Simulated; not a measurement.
# Ru3Na, a composed functional: a self-consistent calculation at fixed positions

Program: an electronic-structure code (development build), plane waves with its own PAW datasets. The cell is a known structure type with other elements put in, then strained and with its atoms displaced. It was generated, and needn't be a real material.

## Input

Lengths are in Å, energies in eV and positions fractional. Keys for the starting density, mixing and convergence are left out.

```yaml
crystal:
  lattice:
    - [4.136082, -0.002597, 0.00203]
    - [-0.002597, 4.137552, 0.002756]
    - [0.00203, 0.002756, 4.139624]
  atoms:
    - { symbol: Ru, position: [0.993667, 0.495167, 0.503819] }
    - { symbol: Ru, position: [0.495976, 0.991922, 0.495474] }
    - { symbol: Ru, position: [0.50142, 0.488779, 0.004101] }
    - { symbol: Na, position: [0.994642, 0.005345, 0.988219] }
kpoints:
  mp_grid: { grid: [3, 3, 3], shift: [0, 0, 0] }
magnetization:
  spin_polarized: false
scf:
  occupations: { method: fermi_dirac }
hamiltonian:
  pseudopotentials: { kind: paw }
  xc:
    exchange: hjs_pbesol
    correlation: pbesol
    exx: { coeff: 0.213, omega: 0.245 }
basis:
  ecutwfc: 420
```

## Result

The hybrid ran on the mesh above. Its free energy and density were then corrected to a 4×4×4 mesh, by adding the change that a PBEsol run showed between the two meshes.

- Free energy: -18969.6919 eV per cell, -4742.4230 eV per atom (its zero depends on the PAW datasets)
- Valence electrons: 57
- k-points at the start of the run: 14
- Spin: not polarised

Electrons near each atom are the smooth valence density's integral over a sphere (radii in Å: Ru 1.40, Na 1.40). The spheres may overlap, only waves up to 11 Å⁻¹ are summed, and the values aren't ionic charges.

| Atom | Electrons |
|---|---|
| Ru 1 | 14.77 |
| Ru 2 | 14.77 |
| Ru 3 | 14.77 |
| Na 4 | 8.65 |

Long-wave Fourier components of the smooth valence density, as its integral over the cell times exp(-iG·r), in electrons:

| h k l | d, Å | Re | Im |
|---|---|---|---|
| 0 0 1 | 4.140 | -4.55 | 0.19 |
| 0 1 0 | 4.138 | -4.51 | -0.86 |
| 1 0 0 | 4.136 | -4.54 | 0.54 |
| 0 1 1 | 2.928 | -2.72 | -0.84 |
| 1 0 1 | 2.927 | -2.80 | 1.39 |
| 1 -1 0 | 2.927 | -2.79 | -0.16 |
| 0 1 -1 | 2.925 | -2.76 | -1.31 |
| 1 0 -1 | 2.925 | -2.73 | -1.06 |
| 1 1 0 | 2.923 | -2.71 | -0.79 |
| 1 -1 -1 | 2.390 | 28.3 | -0.60 |
| 1 1 1 | 2.390 | 28.3 | 1.83 |
| 1 -1 1 | 2.390 | 28.2 | -0.04 |
| 1 1 -1 | 2.386 | 28.2 | 1.27 |
| 0 0 2 | 2.070 | 23.6 | 0.53 |

This state isn't known to be the ground state.
